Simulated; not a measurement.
# Na5SCoO2, PBE: a self-consistent calculation at fixed positions

Program: an electronic-structure code (development build), plane waves with its own PAW datasets. The cell is a slab in vacuum. It was generated, and needn't be a real material.

## Input

Lengths are in Å, energies in eV and positions fractional. Keys for the starting density, mixing and convergence are left out.

```yaml
crystal:
  lattice:
    - [4.468106, 0.0, 0.0]
    - [0.015325, 7.81937, 0.0]
    - [0.0, 0.0, 19.3180684]
  atoms:
    - { symbol: Na, position: [0.005772, 0.50165, 0.4427259] }
    - { symbol: S, position: [0.510324, 0.494845, 0.55999742] }
    - { symbol: Na, position: [0.490115, 0.249634, 0.44499768] }
    - { symbol: Na, position: [0.985095, 0.250622, 0.55857245] }
    - { symbol: Na, position: [0.510753, 0.747674, 0.44524958] }
    - { symbol: Na, position: [0.014736, 0.74387, 0.55496548] }
    - { symbol: Co, position: [0.00525, 0.995692, 0.44440746] }
    - { symbol: O, position: [0.004208, 0.209225, 0.44602403] }
    - { symbol: O, position: [0.994402, 0.775472, 0.44000258] }
kpoints:
  mp_grid: { grid: [4, 3, 1], shift: [0.0, 0.0, 0.0] }
magnetization:
  spin_polarized: false
scf:
  occupations: { method: fermi_dirac }
hamiltonian:
  pseudopotentials: { kind: paw }
  xc: pbe
efield:
  axis: 3
  dipole_correction: true
basis:
  ecutwfc: 420
```

## Result

- Free energy: -14597.1577 eV per cell, -1621.9064 eV per atom (its zero depends on the PAW datasets)
- Energy extrapolated to zero smearing: -14597.0134 eV per cell
- Valence electrons: 80
- k-points at the start of the run: 7
- Spin: not polarised

Electrons near each atom are the smooth valence density's integral over a sphere (radii in Å: Na 1.40, S 1.32, Co 1.39, O 0.95). The spheres may overlap, only waves up to 11 Å⁻¹ are summed, and the values aren't ionic charges.

| Atom | Electrons |
|---|---|
| Na 1 | 8.45 |
| S 2 | 5.20 |
| Na 3 | 8.41 |
| Na 4 | 8.33 |
| Na 5 | 8.43 |
| Na 6 | 8.32 |
| Co 7 | 17.79 |
| O 8 | 5.74 |
| O 9 | 5.71 |

Long-wave Fourier components of the smooth valence density, as its integral over the cell times exp(-iG·r), in electrons:

| h k l | d, Å | Re | Im |
|---|---|---|---|
| 0 0 1 | 19.318 | -74.3 | -10.7 |
| 0 0 2 | 9.659 | 58.5 | 19.8 |
| 0 1 0 | 7.819 | 4.21 | 0.48 |
| 0 1 1 | 7.248 | -3.39 | -6.21 |
| 0 1 -1 | 7.248 | -4.73 | 5.33 |
| 0 0 3 | 6.439 | -36.0 | -26.0 |
| 0 1 2 | 6.077 | 2.46 | 10.6 |
| 0 1 -2 | 6.077 | 4.72 | -9.97 |
| 0 1 3 | 4.971 | -1.52 | -13.0 |
| 0 1 -3 | 4.971 | -3.95 | 12.6 |
| 0 0 4 | 4.830 | 11.0 | 28.6 |
| 1 0 0 | 4.468 | 28.6 | -0.38 |
| 1 0 1 | 4.353 | -27.0 | -2.49 |
| 1 0 -1 | 4.353 | -26.3 | 3.21 |

This state isn't known to be the ground state.
